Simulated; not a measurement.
# Ge4Ni2Nd4, r2SCAN: a self-consistent calculation at fixed positions

Program: an electronic-structure code (development build), plane waves with its own PAW datasets. The cell is a known structure type with other elements put in, then strained and with its atoms displaced. It was generated, and needn't be a real material.

## Input

Lengths are in Å, energies in eV and positions fractional. Keys for the starting density, mixing and convergence are left out.

```yaml
crystal:
  lattice:
    - [7.434, -0.018348, 0.018566]
    - [-0.018348, 7.369863, -0.018352]
    - [0.010906, -0.010779, 4.268337]
  atoms:
    - { symbol: Ge, position: [0.125179, 0.601705, 0.49777] }
    - { symbol: Ge, position: [0.407519, 0.136385, 0.505882] }
    - { symbol: Ge, position: [0.872683, 0.420232, 0.473262] }
    - { symbol: Ge, position: [0.633521, 0.881904, 0.481259] }
    - { symbol: Ni, position: [0.998873, 0.983692, 0.48085] }
    - { symbol: Ni, position: [0.480302, 0.476172, 0.560148] }
    - { symbol: Nd, position: [0.19045, 0.324114, 0.017697] }
    - { symbol: Nd, position: [0.676715, 0.158626, 0.978906] }
    - { symbol: Nd, position: [0.836459, 0.699028, 0.957352] }
    - { symbol: Nd, position: [0.286205, 0.816814, 0.007116] }
kpoints:
  mp_grid: { grid: [3, 3, 4], shift: [0.5, 0.5, 0.5] }
magnetization:
  spin_polarized: false
scf:
  occupations: { method: gaussian, width: 0.0137 }
  lower_state_search: standard
hamiltonian:
  pseudopotentials: { kind: paw }
  xc: r2scan
basis:
  ecutwfc: 500
```

## Result

- Free energy: -58275.2247 eV per cell, -5827.5225 eV per atom (its zero depends on the PAW datasets)
- Energy extrapolated to zero smearing: -58275.2203 eV per cell
- Valence electrons: 148
- k-points at the start of the run: 18
- Spin: not polarised

Electrons near each atom are the smooth valence density's integral over a sphere (radii in Å: Ge 1.40, Ni 1.38, Nd 1.40). The spheres may overlap, only waves up to 11 Å⁻¹ are summed, and the values aren't ionic charges.

| Atom | Electrons |
|---|---|
| Ge 1 | 13.27 |
| Ge 2 | 13.13 |
| Ge 3 | 13.10 |
| Ge 4 | 13.08 |
| Ni 5 | 17.18 |
| Ni 6 | 17.24 |
| Nd 7 | 11.50 |
| Nd 8 | 11.51 |
| Nd 9 | 11.54 |
| Nd 10 | 11.47 |

Long-wave Fourier components of the smooth valence density, as its integral over the cell times exp(-iG·r), in electrons:

| h k l | d, Å | Re | Im |
|---|---|---|---|
| 1 0 0 | 7.434 | 1.39 | -1.15 |
| 0 1 0 | 7.370 | -1.41 | 1.23 |
| 1 -1 0 | 5.247 | 0.37 | -4.70 |
| 1 1 0 | 5.221 | -4.01 | 17.1 |
| 0 0 1 | 4.268 | -39.1 | 3.11 |
| 2 0 0 | 3.717 | 9.96 | 1.75 |
| 1 0 1 | 3.710 | 0.65 | -9.73 |
| 0 1 -1 | 3.701 | 3.87 | 7.06 |
| 1 0 -1 | 3.693 | 2.65 | 5.78 |
| 0 1 1 | 3.686 | 3.35 | -5.00 |
| 0 2 0 | 3.685 | 16.9 | 6.51 |
| 2 -1 0 | 3.325 | -6.22 | -2.04 |
| 1 -1 1 | 3.323 | -8.34 | 8.01 |
| 2 1 0 | 3.312 | 8.42 | -12.2 |

This state isn't known to be the ground state.
